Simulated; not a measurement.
# Bi2Ba2, LDA: a self-consistent calculation at fixed positions

Program: an electronic-structure code (development build), plane waves with its own PAW datasets. The cell is a known structure type with other elements put in, then strained and with its atoms displaced. It was generated, and needn't be a real material.

## Input

Lengths are in Å, energies in eV and positions fractional. Keys for the starting density, mixing and convergence are left out.

```yaml
crystal:
  lattice:
    - [5.034338, 0.015885, -0.02847]
    - [-2.503412, 4.262975, -0.006249]
    - [-0.038296, -0.031816, 6.780324]
  atoms:
    - { symbol: Bi, position: [0.337392, 0.684842, 0.253417] }
    - { symbol: Bi, position: [0.646705, 0.325243, 0.743823] }
    - { symbol: Ba, position: [0.007294, 1.7e-05, 0.991445] }
    - { symbol: Ba, position: [0.99433, 0.989501, 0.50463] }
kpoints:
  mp_grid: { grid: [4, 4, 3], shift: [0.5, 0.0, 0.5] }
magnetization:
  spin_polarized: false
scf:
  occupations: { method: fermi_dirac }
  lower_state_search: "off"
hamiltonian:
  pseudopotentials: { kind: paw }
  xc: lda
basis:
  ecutwfc: 420
```

## Result

- Free energy: -35732.4858 eV per cell, -8933.1214 eV per atom (its zero depends on the PAW datasets)
- Energy extrapolated to zero smearing: -35732.4171 eV per cell
- Valence electrons: 50
- k-points at the start of the run: 24
- Spin: not polarised

Electrons near each atom are the smooth valence density's integral over a sphere (radii in Å: Bi 1.40, Ba 1.40). The spheres may overlap, only waves up to 11 Å⁻¹ are summed, and the values aren't ionic charges.

| Atom | Electrons |
|---|---|
| Bi 1 | 12.99 |
| Bi 2 | 13.02 |
| Ba 3 | 7.47 |
| Ba 4 | 7.49 |

Long-wave Fourier components of the smooth valence density, as its integral over the cell times exp(-iG·r), in electrons:

| h k l | d, Å | Re | Im |
|---|---|---|---|
| 0 0 1 | 6.780 | -0.81 | 0.64 |
| 1 0 0 | 4.349 | -0.90 | -0.66 |
| 1 -1 0 | 4.325 | 0.34 | -1.34 |
| 0 1 0 | 4.271 | 1.95 | 0.65 |
| 1 0 -1 | 3.685 | 16.1 | -0.11 |
| 1 -1 -1 | 3.654 | -16.2 | -1.65 |
| 1 -1 1 | 3.638 | 16.6 | 1.83 |
| 1 0 1 | 3.637 | -15.3 | -0.88 |
| 0 1 -1 | 3.629 | -16.9 | -0.01 |
| 0 1 1 | 3.598 | 17.3 | -0.31 |
| 0 0 2 | 3.390 | -9.57 | -0.11 |
| 1 0 -2 | 2.693 | 12.5 | 0.08 |
| 1 -1 -2 | 2.674 | 13.0 | 0.18 |
| 0 1 -2 | 2.667 | 11.9 | -0.29 |

This state isn't known to be the ground state.
